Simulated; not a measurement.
# BiN2Th2, r2SCAN: a self-consistent calculation at fixed positions

Program: an electronic-structure code (development build), plane waves with its own PAW datasets. The cell matches entry 2106253 of the Crystallography Open Database, at 1.044 times its volume per atom.

## Input

Lengths are in Å, energies in eV and positions fractional. Keys for the starting density, mixing and convergence are left out.

```yaml
crystal:
  lattice:
    - [0.0, 4.133539, 0.0]
    - [4.133539, 0.0, 0.0]
    - [2.066769, 2.066769, -6.907828]
  atoms:
    - { symbol: Bi, position: [0.0, 0.0, 0.0] }
    - { symbol: "N", position: [0.25, 0.75, 0.5] }
    - { symbol: "N", position: [0.75, 0.25, 0.5] }
    - { symbol: Th, position: [0.344, 0.344, 0.312] }
    - { symbol: Th, position: [0.656, 0.656, 0.688] }
kpoints:
  mp_grid: { grid: [5, 5, 3], shift: [0.0, 0.0, 0.5] }
magnetization:
  spin_polarized: false
scf:
  occupations: { method: fermi_dirac, width: 0.0858 }
  lower_state_search: "off"
hamiltonian:
  pseudopotentials: { kind: paw }
  xc: r2scan
basis:
  ecutwfc: 500
```

## Result

- Free energy: -39677.6857 eV per cell, -7935.5371 eV per atom (its zero depends on the PAW datasets)
- Energy extrapolated to zero smearing: -39677.6615 eV per cell
- Valence electrons: 49
- k-points at the start of the run: 24
- Spin: not polarised

Electrons near each atom are the smooth valence density's integral over a sphere (radii in Å: Bi 1.40, N 1.02, Th 1.40). The spheres may overlap, only waves up to 11 Å⁻¹ are summed, and the values aren't ionic charges.

| Atom | Electrons |
|---|---|
| Bi 1 | 12.94 |
| N 2 | 4.88 |
| N 3 | 4.88 |
| Th 4 | 8.53 |
| Th 5 | 8.53 |

Long-wave Fourier components of the smooth valence density, as its integral over the cell times exp(-iG·r), in electrons:

| h k l | d, Å | Re | Im |
|---|---|---|---|
| 0 0 1 | 6.908 | -3.67 | 0.00 |
| 0 1 0 | 3.960 | 3.64 | 0.00 |
| 0 1 1 | 3.960 | 3.64 | 0.00 |
| 1 0 0 | 3.960 | 3.64 | 0.00 |
| 1 0 1 | 3.960 | 3.64 | 0.00 |
| 0 0 2 | 3.454 | 10.0 | 0.00 |
| 0 1 2 | 3.076 | 16.0 | 0.00 |
| 0 1 -1 | 3.076 | 16.0 | 0.00 |
| 1 0 2 | 3.076 | 16.0 | 0.00 |
| 1 0 -1 | 3.076 | 16.0 | 0.00 |
| 1 1 1 | 2.923 | 7.98 | 0.00 |
| 1 -1 0 | 2.923 | 7.98 | 0.00 |
| 1 1 0 | 2.692 | 11.0 | 0.00 |
| 1 1 2 | 2.692 | 11.0 | 0.00 |

This state isn't known to be the ground state.
